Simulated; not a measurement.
# O4Bi2ITm, PBE: a self-consistent calculation at fixed positions

Program: an electronic-structure code (development build), plane waves with its own PAW datasets. The cell is a known structure type with other elements put in, at an estimated volume. It was generated, and needn't be a real material.

## Input

Lengths are in Å, energies in eV and positions fractional. Keys for the starting density, mixing and convergence are left out.

```yaml
crystal:
  lattice:
    - [3.90189, 0.0, 0.0]
    - [0.0, 3.90189, 0.0]
    - [0.0, 0.0, 9.584188]
  atoms:
    - { symbol: O, position: [0.0, 0.5, 0.1395] }
    - { symbol: O, position: [0.5, 0.0, 0.1395] }
    - { symbol: O, position: [0.0, 0.5, 0.8605] }
    - { symbol: O, position: [0.5, 0.0, 0.8605] }
    - { symbol: Bi, position: [0.5, 0.5, 0.258] }
    - { symbol: Bi, position: [0.5, 0.5, 0.742] }
    - { symbol: I, position: [0.0, 0.0, 0.5] }
    - { symbol: Tm, position: [0.0, 0.0, 0.0], spin: 2.0 }
kpoints:
  mp_grid: { grid: [5, 5, 2], shift: [0.0, 0.0, 0.0] }
magnetization:
  spin_polarized: true
scf:
  occupations: { method: fermi_dirac }
hamiltonian:
  pseudopotentials: { kind: paw }
  xc: pbe
basis:
  ecutwfc: 420
```

## Result

- Free energy: -47491.6127 eV per cell, -5936.4516 eV per atom (its zero depends on the PAW datasets)
- Energy extrapolated to zero smearing: -47491.5332 eV per cell
- Valence electrons: 94
- k-points at the start of the run: 26 (the crystal's symmetry wasn't imposed)
- Spin: collinear
- Total spin moment of the cell: about 2.0 μB

Electrons near each atom are the smooth valence density's integral over a sphere (radii in Å: O 0.95, Bi 1.40, I 1.40, Tm 1.40). The spheres may overlap, only waves up to 11 Å⁻¹ are summed, and the values aren't ionic charges. The spin moments are the program's own, from other spheres that don't overlap.

| Atom | Electrons | Spin moment, μB |
|---|---|---|
| O 1 | 5.67 | 0.04 |
| O 2 | 5.67 | 0.04 |
| O 3 | 5.67 | 0.04 |
| O 4 | 5.67 | 0.04 |
| Bi 5 | 12.73 | 0.00 |
| Bi 6 | 12.73 | 0.00 |
| I 7 | 15.13 | 0.01 |
| Tm 8 | 20.84 | 1.83 |

Long-wave Fourier components of the smooth valence density, as its integral over the cell times exp(-iG·r), in electrons:

| h k l | d, Å | Re | Im |
|---|---|---|---|
| 0 0 1 | 9.584 | 19.4 | 0.00 |
| 0 0 2 | 4.792 | 6.68 | 0.00 |
| 0 1 0 | 3.902 | 10.5 | 0.00 |
| 1 0 0 | 3.902 | 10.5 | 0.00 |
| 0 1 1 | 3.614 | 6.60 | 0.00 |
| 0 1 -1 | 3.614 | 6.60 | 0.00 |
| 1 0 1 | 3.614 | 6.60 | 0.00 |
| 1 0 -1 | 3.614 | 6.60 | 0.00 |
| 0 0 3 | 3.195 | -8.29 | 0.00 |
| 0 1 2 | 3.026 | 41.7 | 0.00 |
| 0 1 -2 | 3.026 | 41.7 | 0.00 |
| 1 0 2 | 3.026 | 41.7 | 0.00 |
| 1 0 -2 | 3.026 | 41.7 | 0.00 |
| 1 1 0 | 2.759 | 21.4 | 0.00 |

This state isn't known to be the ground state. An open f shell has many self-consistent states, and a run often ends in a higher one.
